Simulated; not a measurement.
# B3La3Pt6, PBE: a self-consistent calculation at fixed positions

Program: an electronic-structure code (development build), plane waves with its own PAW datasets. The cell is a slab in vacuum. It was generated, and needn't be a real material.

## Input

Lengths are in Å, energies in eV and positions fractional. Keys for the starting density, mixing and convergence are left out.

```yaml
crystal:
  lattice:
    - [9.286546, 0.0, 0.0]
    - [0.082884, 7.602661, 0.0]
    - [0.0, 0.0, 10.42181]
  atoms:
    - { symbol: B, position: [0.870165, 0.498288, 0.095462] }
    - { symbol: B, position: [0.103736, 0.82442, 0.209896] }
    - { symbol: B, position: [0.361906, 0.191414, 0.100284] }
    - { symbol: La, position: [0.862476, 0.969013, 0.070844] }
    - { symbol: La, position: [0.102121, 0.315191, 0.185591] }
    - { symbol: La, position: [0.351505, 0.671572, 0.069218] }
    - { symbol: Pt, position: [0.207066, 0.980304, 0.041673] }
    - { symbol: Pt, position: [0.756859, 0.289092, 0.199874] }
    - { symbol: Pt, position: [0.680875, 0.66258, 0.105016] }
    - { symbol: Pt, position: [0.540906, 0.01935, 0.093432] }
    - { symbol: Pt, position: [0.446979, 0.335348, 0.190636] }
    - { symbol: Pt, position: [0.039796, 0.634682, 0.057069] }
kpoints:
  mp_grid: { grid: [2, 3, 1], shift: [0.5, 0.5, 0.0] }
magnetization:
  spin_polarized: false
scf:
  occupations: { method: fermi_dirac, width: 0.0183 }
  lower_state_search: "off"
hamiltonian:
  pseudopotentials: { kind: paw }
  xc: pbe
basis:
  ecutwfc: 420
```

## Result

- Free energy: -94352.0401 eV per cell, -7862.6700 eV per atom (its zero depends on the PAW datasets)
- Energy extrapolated to zero smearing: -94352.0329 eV per cell
- Valence electrons: 150
- k-points at the start of the run: 3
- Spin: not polarised

Electrons near each atom are the smooth valence density's integral over a sphere (radii in Å: B 1.15, La 1.40, Pt 1.40). The spheres may overlap, only waves up to 11 Å⁻¹ are summed, and the values aren't ionic charges.

| Atom | Electrons |
|---|---|
| B 1 | 2.98 |
| B 2 | 2.37 |
| B 3 | 3.94 |
| La 4 | 8.24 |
| La 5 | 8.22 |
| La 6 | 8.29 |
| Pt 7 | 16.99 |
| Pt 8 | 16.85 |
| Pt 9 | 16.90 |
| Pt 10 | 16.93 |
| Pt 11 | 17.36 |
| Pt 12 | 17.24 |

Long-wave Fourier components of the smooth valence density, as the integral over the cell of the density times exp(-iG·r), in electrons:

| h k l | d, Å | Re | Im |
|---|---|---|---|
| 0 0 1 | 10.422 | 99.4 | -86.6 |
| 1 0 0 | 9.286 | -7.52 | 2.84 |
| 0 1 0 | 7.603 | 1.37 | -2.28 |
| 1 0 1 | 6.933 | 8.81 | 7.68 |
| 1 0 -1 | 6.933 | -11.1 | -14.9 |
| 0 1 1 | 6.142 | -8.57 | 23.9 |
| 0 1 -1 | 6.142 | 26.8 | 7.95 |
| 1 1 0 | 5.914 | -3.28 | 4.95 |
| 1 -1 0 | 5.851 | -10.5 | -23.9 |
| 0 0 2 | 5.211 | 14.7 | -87.8 |
| 1 1 1 | 5.144 | -3.33 | -0.92 |
| 1 1 -1 | 5.144 | -14.6 | 2.15 |
| 1 -1 1 | 5.102 | -19.4 | -12.9 |
| 1 -1 -1 | 5.102 | 3.23 | -21.1 |

This state isn't known to be the ground state.
